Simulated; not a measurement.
# Pb2Ir2Br2O2, PBE: a self-consistent calculation at fixed positions

Program: an electronic-structure code (development build), plane waves with its own PAW datasets. The cell is a known structure type with other elements put in, then strained and with its atoms displaced. It was generated, and needn't be a real material.

## Input

Lengths are in Å, energies in eV and positions fractional. Keys for the starting density, mixing and convergence are left out.

```yaml
crystal:
  lattice:
    - [3.981929, -0.054088, 0.035532]
    - [-0.054088, 3.815283, 0.209678]
    - [0.098803, 0.583053, 10.574312]
  atoms:
    - { symbol: Pb, position: [0.204299, 0.222137, 0.879906] }
    - { symbol: Pb, position: [0.780298, 0.687291, 0.103241] }
    - { symbol: Ir, position: [0.300551, 0.222305, 0.350866] }
    - { symbol: Ir, position: [0.652735, 0.74502, 0.699237] }
    - { symbol: Br, position: [0.229035, 0.182728, 0.613259] }
    - { symbol: Br, position: [0.761709, 0.721996, 0.412776] }
    - { symbol: O, position: [0.729905, 0.21382, 0.989155] }
    - { symbol: O, position: [0.262275, 0.784434, 0.992396] }
kpoints:
  mp_grid: { grid: [5, 5, 2], shift: [0.0, 0.0, 0.5] }
magnetization:
  spin_polarized: false
scf:
  occupations: { method: fermi_dirac }
  lower_state_search: "off"
hamiltonian:
  pseudopotentials: { kind: paw }
  xc: pbe
basis:
  ecutwfc: 420
```

## Result

- Free energy: -54375.8334 eV per cell, -6796.9792 eV per atom (its zero depends on the PAW datasets)
- Energy extrapolated to zero smearing: -54375.7278 eV per cell
- Valence electrons: 88
- k-points at the start of the run: 25
- Spin: not polarised

Electrons near each atom are the smooth valence density's integral over a sphere (radii in Å: Pb 1.40, Ir 1.40, Br 1.40, O 0.95). The spheres may overlap, only waves up to 11 Å⁻¹ are summed, and the values aren't ionic charges.

| Atom | Electrons |
|---|---|
| Pb 1 | 12.20 |
| Pb 2 | 12.02 |
| Ir 3 | 15.55 |
| Ir 4 | 15.62 |
| Br 5 | 6.07 |
| Br 6 | 6.00 |
| O 7 | 5.66 |
| O 8 | 5.72 |

Long-wave Fourier components of the smooth valence density, as its integral over the cell times exp(-iG·r), in electrons:

| h k l | d, Å | Re | Im |
|---|---|---|---|
| 0 0 1 | 10.525 | 6.65 | 4.93 |
| 0 0 2 | 5.262 | 2.09 | 6.25 |
| 1 0 0 | 3.980 | -6.82 | -1.33 |
| 0 1 0 | 3.797 | 2.87 | 0.01 |
| 1 0 1 | 3.748 | 3.32 | 1.28 |
| 0 1 1 | 3.704 | -6.35 | 5.46 |
| 1 0 -1 | 3.698 | 8.47 | 6.64 |
| 0 0 3 | 3.508 | 23.0 | -10.5 |
| 0 1 -1 | 3.452 | 4.11 | 0.23 |
| 0 1 2 | 3.254 | 27.1 | 1.89 |
| 1 0 2 | 3.206 | 29.6 | -0.48 |
| 1 0 -2 | 3.143 | -18.1 | -2.33 |
| 0 1 -2 | 2.930 | -23.1 | -7.19 |
| 1 -1 0 | 2.788 | 24.5 | -3.67 |

This state isn't known to be the ground state.
